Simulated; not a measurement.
# CsS, B3LYP5: a self-consistent calculation at fixed positions

Program: an electronic-structure code (development build), plane waves with its own PAW datasets. The cell is strained, with displaced atoms. It was generated, and needn't be a real material.

## Input

Lengths are in Å, energies in eV and positions fractional. Keys for the starting density, mixing and convergence are left out.

```yaml
crystal:
  lattice:
    - [4.357319, -0.001263, 0.005017]
    - [-0.001263, 4.356197, 0.011187]
    - [0.005017, 0.011187, 4.345371]
  atoms:
    - { symbol: Cs, position: [0.892697, 0.957437, 0.975648] }
    - { symbol: S, position: [0.404112, 0.487232, 0.568077] }
kpoints:
  mp_grid: { grid: [3, 3, 3], shift: [0, 0, 0] }
magnetization:
  spin_polarized: false
scf:
  occupations: { method: methfessel_paxton, width: 0.0678 }
hamiltonian:
  pseudopotentials: { kind: paw }
  xc: b3lyp5
basis:
  ecutwfc: 420
```

## Result

The hybrid ran on the mesh above. Its free energy and density were then corrected to a 4×4×4 mesh, by adding the change that a BLYP run showed between the two meshes.

- Free energy: -6586.4471 eV per cell, -3293.2235 eV per atom (its zero depends on the PAW datasets)
- Valence electrons: 15
- k-points at the start of the run: 14
- Spin: not polarised

Electrons near each atom are the smooth valence density's integral over a sphere (radii in Å: Cs 1.40, S 1.32). The spheres may overlap, only waves up to 11 Å⁻¹ are summed, and the values aren't ionic charges.

| Atom | Electrons |
|---|---|
| Cs 1 | 6.68 |
| S 2 | 5.00 |

Long-wave Fourier components of the smooth valence density, as its integral over the cell times exp(-iG·r), in electrons:

| h k l | d, Å | Re | Im |
|---|---|---|---|
| 1 0 0 | 4.357 | 0.54 | 0.81 |
| 0 1 0 | 4.356 | 0.76 | 1.01 |
| 0 0 1 | 4.345 | 1.26 | 2.50 |
| 0 1 1 | 3.084 | 5.45 | 0.35 |
| 1 -1 0 | 3.082 | 5.26 | 2.61 |
| 1 0 1 | 3.080 | 4.81 | 2.79 |
| 1 1 0 | 3.080 | 3.97 | 4.26 |
| 1 0 -1 | 3.073 | 4.10 | 3.88 |
| 0 1 -1 | 3.068 | 5.43 | 1.66 |
| 1 1 1 | 2.519 | -0.78 | 1.31 |
| 1 -1 -1 | 2.516 | 0.89 | -0.91 |
| 1 -1 1 | 2.511 | -0.05 | 0.87 |
| 1 1 -1 | 2.506 | 0.61 | -0.14 |
| 2 0 0 | 2.179 | 0.64 | 2.08 |

This state isn't known to be the ground state.
